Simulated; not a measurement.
# C8Ca4, r2SCAN: a self-consistent calculation at fixed positions

Program: an electronic-structure code (development build), plane waves with its own PAW datasets. The cell is strained, with displaced atoms. It was generated, and needn't be a real material.

## Input

Lengths are in Å, energies in eV and positions fractional. Keys for the starting density, mixing and convergence are left out.

```yaml
crystal:
  lattice:
    - [3.82456028, 5.85691971, 0.00747763]
    - [4.32054921, -6.22385485, 0.04780661]
    - [0.13027991, 0.24407338, -3.73599872]
  atoms:
    - { symbol: C, position: [0.29099369, 0.05059343, 0.78797519] }
    - { symbol: C, position: [0.68884113, 0.94220452, 0.14733101] }
    - { symbol: Ca, position: [0.52802635, 0.23328089, 0.2938789] }
    - { symbol: Ca, position: [0.49858211, 0.77225832, 0.70171446] }
    - { symbol: Ca, position: [0.98227465, 0.74882725, 0.2315211] }
    - { symbol: Ca, position: [0.02298489, 0.23838873, 0.77584467] }
    - { symbol: C, position: [0.17938241, 0.94187093, 0.70094637] }
    - { symbol: C, position: [0.82330676, 0.06278393, 0.31325836] }
    - { symbol: C, position: [0.73238244, 0.4196186, 0.6712213] }
    - { symbol: C, position: [0.23691335, 0.54861795, 0.3192476] }
    - { symbol: C, position: [0.73796106, 0.5760884, 0.7954308] }
    - { symbol: C, position: [0.24742368, 0.43712912, 0.19820748] }
kpoints:
  mp_grid: { grid: [3, 3, 5], shift: [0.0, 0.0, 0.0] }
magnetization:
  spin_polarized: false
scf:
  occupations: { method: fermi_dirac }
  lower_state_search: "off"
hamiltonian:
  pseudopotentials: { kind: paw }
  xc: r2scan
basis:
  ecutwfc: 500
```

## Result

- Free energy: -9287.5260 eV per cell, -773.9605 eV per atom (its zero depends on the PAW datasets)
- Energy extrapolated to zero smearing: -9287.5260 eV per cell
- Valence electrons: 72
- k-points at the start of the run: 23
- Spin: not polarised

Electrons near each atom are the smooth valence density's integral over a sphere (radii in Å: C 1.06, Ca 1.40). The spheres may overlap, only waves up to 11 Å⁻¹ are summed, and the values aren't ionic charges.

| Atom | Electrons |
|---|---|
| C 1 | 5.14 |
| C 2 | 4.41 |
| Ca 3 | 8.56 |
| Ca 4 | 8.53 |
| Ca 5 | 8.48 |
| Ca 6 | 8.53 |
| C 7 | 5.16 |
| C 8 | 4.38 |
| C 9 | 4.33 |
| C 10 | 5.10 |
| C 11 | 4.28 |
| C 12 | 5.11 |

Long-wave Fourier components of the smooth valence density, as its integral over the cell times exp(-iG·r), in electrons:

| h k l | d, Å | Re | Im |
|---|---|---|---|
| 0 1 0 | 7.020 | 3.02 | -0.38 |
| 1 0 0 | 6.469 | 0.57 | 0.74 |
| 1 -1 0 | 6.009 | 0.30 | 0.37 |
| 1 1 0 | 4.060 | -0.94 | 0.21 |
| 0 0 1 | 3.736 | -2.41 | 0.55 |
| 1 -2 0 | 3.724 | -0.54 | -0.61 |
| 0 2 0 | 3.510 | -9.35 | -0.04 |
| 2 -1 0 | 3.473 | 7.24 | -0.26 |
| 1 0 1 | 3.326 | 4.97 | -0.56 |
| 0 1 -1 | 3.317 | 0.95 | -1.62 |
| 0 1 1 | 3.279 | 0.62 | 2.17 |
| 1 -1 1 | 3.276 | -1.39 | 3.19 |
| 2 0 0 | 3.235 | 5.26 | -4.36 |
| 1 0 -1 | 3.152 | 1.53 | 0.72 |

This state isn't known to be the ground state.
